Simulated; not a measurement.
# Bi2K6, PBE: a self-consistent calculation at fixed positions

Program: an electronic-structure code (development build), plane waves with its own PAW datasets. The cell is a slab in vacuum. It was generated, and needn't be a real material.

## Input

Lengths are in Å, energies in eV and positions fractional. Keys for the starting density, mixing and convergence are left out.

```yaml
crystal:
  lattice:
    - [10.813999, 0.0, 0.0]
    - [0.011375, 6.056727, 0.0]
    - [0.0, 0.0, 13.808775]
  atoms:
    - { symbol: Bi, position: [0.253672, 0.597351, 0.206866] }
    - { symbol: Bi, position: [0.748781, 0.085572, 0.3125] }
    - { symbol: K, position: [0.238757, 0.084325, 0.057658] }
    - { symbol: K, position: [0.744284, 0.088352, 0.064909] }
    - { symbol: K, position: [0.584338, 0.559449, 0.180317] }
    - { symbol: K, position: [0.076374, 0.092654, 0.318707] }
    - { symbol: K, position: [0.924958, 0.585155, 0.186756] }
    - { symbol: K, position: [0.412706, 0.078421, 0.313671] }
kpoints:
  mp_grid: { grid: [2, 3, 1], shift: [0.0, 0.0, 0.0] }
magnetization:
  spin_polarized: false
scf:
  occupations: { method: fermi_dirac }
  lower_state_search: "off"
hamiltonian:
  pseudopotentials: { kind: paw }
  xc: pbe
basis:
  ecutwfc: 420
```

## Result

- Free energy: -34020.5225 eV per cell, -4252.5653 eV per atom (its zero depends on the PAW datasets)
- Energy extrapolated to zero smearing: -34020.4507 eV per cell
- Valence electrons: 84
- k-points at the start of the run: 4
- Spin: not polarised

Electrons near each atom are the smooth valence density's integral over a sphere (radii in Å: Bi 1.40, K 1.40). The spheres may overlap, only waves up to 11 Å⁻¹ are summed, and the values aren't ionic charges.

| Atom | Electrons |
|---|---|
| Bi 1 | 12.85 |
| Bi 2 | 12.82 |
| K 3 | 7.81 |
| K 4 | 7.83 |
| K 5 | 7.83 |
| K 6 | 7.82 |
| K 7 | 7.83 |
| K 8 | 7.82 |

Long-wave Fourier components of the smooth valence density, as the integral over the cell of the density times exp(-iG·r), in electrons:

| h k l | d, Å | Re | Im |
|---|---|---|---|
| 0 0 1 | 13.809 | 14.2 | -65.9 |
| 1 0 0 | 10.814 | 0.36 | -0.13 |
| 1 0 1 | 8.514 | -0.68 | -3.23 |
| 1 0 -1 | 8.514 | 0.18 | -2.90 |
| 0 0 2 | 6.904 | -30.9 | -8.52 |
| 0 1 0 | 6.057 | 12.3 | -7.75 |
| 1 0 2 | 5.819 | -4.35 | 2.15 |
| 1 0 -2 | 5.819 | 4.61 | 1.00 |
| 0 1 1 | 5.547 | -8.36 | -1.22 |
| 0 1 -1 | 5.547 | -2.84 | 7.19 |
| 2 0 0 | 5.407 | -23.8 | -1.06 |
| 1 1 0 | 5.289 | 7.52 | 8.55 |
| 1 -1 0 | 5.280 | -6.42 | 8.23 |
| 2 0 1 | 5.035 | -11.2 | 12.7 |

This state isn't known to be the ground state.
